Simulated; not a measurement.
# Rb2Se7Pr3, r2SCAN: a self-consistent calculation at fixed positions

Program: an electronic-structure code (development build), plane waves with its own PAW datasets. The system is an isolated atom, molecule or cluster in a periodic box.

## Input

Lengths are in Å, energies in eV and positions fractional. Keys for the starting density, mixing and convergence are left out.

```yaml
crystal:
  lattice:
    - [12.136683, 0.0, 0.0]
    - [0.0, 14.51981, 0.0]
    - [0.0, 0.0, 14.547655]
  atoms:
    - { symbol: Rb, position: [0.634729185, 0.484154008, 0.494590121] }
    - { symbol: Se, position: [0.556736377, 0.509503113, 0.261175519] }
    - { symbol: Pr, position: [0.316773239, 0.501044474, 0.317113044] }
    - { symbol: Se, position: [0.35817207, 0.512879352, 0.516437722] }
    - { symbol: Pr, position: [0.567726978, 0.71845455, 0.261077366] }
    - { symbol: Se, position: [0.605525623, 0.730011068, 0.464285614] }
    - { symbol: Pr, position: [0.369203914, 0.728160638, 0.51488396] }
    - { symbol: Se, position: [0.312940817, 0.294816768, 0.319231966] }
    - { symbol: Se, position: [0.405253589, 0.738421952, 0.718969014] }
    - { symbol: Rb, position: [0.443999332, 0.501256168, 0.738922634] }
    - { symbol: Se, position: [0.687059183, 0.261578048, 0.513743609] }
    - { symbol: Se, position: [0.331229425, 0.710382583, 0.310544316] }
kpoints:
  mp_grid: { grid: [1, 1, 1], shift: [0.0, 0.0, 0.0] }
magnetization:
  spin_polarized: false
scf:
  occupations: { method: gaussian, width: 0.0172 }
  lower_state_search: standard
hamiltonian:
  pseudopotentials: { kind: paw }
  xc: r2scan
basis:
  ecutwfc: 500
```

## Result

- Free energy: -65751.2842 eV per cell, -5479.2737 eV per atom (its zero depends on the PAW datasets)
- Energy extrapolated to zero smearing: -65751.2669 eV per cell
- Valence electrons: 169
- k-points at the start of the run: 1
- Spin: not polarised

Electrons near each atom are the smooth valence density's integral over a sphere (radii in Å: Rb 1.40, Se 1.40, Pr 1.40). The spheres may overlap, only waves up to 11 Å⁻¹ are summed, and the values aren't ionic charges.

| Atom | Electrons |
|---|---|
| Rb 1 | 7.46 |
| Se 2 | 14.91 |
| Pr 3 | 10.25 |
| Se 4 | 14.97 |
| Pr 5 | 10.32 |
| Se 6 | 14.94 |
| Pr 7 | 10.26 |
| Se 8 | 14.73 |
| Se 9 | 14.83 |
| Rb 10 | 7.44 |
| Se 11 | 14.66 |
| Se 12 | 15.02 |

Long-wave Fourier components of the smooth valence density, as its integral over the cell times exp(-iG·r), in electrons:

| h k l | d, Å | Re | Im |
|---|---|---|---|
| 0 0 1 | 14.548 | -91.2 | -43.8 |
| 0 1 0 | 14.520 | -77.2 | 41.1 |
| 1 0 0 | 12.137 | -107 | -31.0 |
| 0 1 1 | 10.277 | 38.9 | 11.2 |
| 0 1 -1 | 10.277 | 37.8 | -40.6 |
| 1 0 1 | 9.319 | 42.2 | 29.3 |
| 1 0 -1 | 9.319 | 63.4 | -15.1 |
| 1 1 0 | 9.312 | 69.2 | -20.0 |
| 1 -1 0 | 9.312 | 33.2 | 59.5 |
| 1 1 1 | 7.843 | -34.6 | 7.25 |
| 1 1 -1 | 7.843 | -39.5 | 2.79 |
| 1 -1 1 | 7.843 | -1.77 | -61.6 |
| 1 -1 -1 | 7.843 | -14.4 | 3.33 |
| 0 0 2 | 7.274 | -13.4 | 26.2 |

This state isn't known to be the ground state.
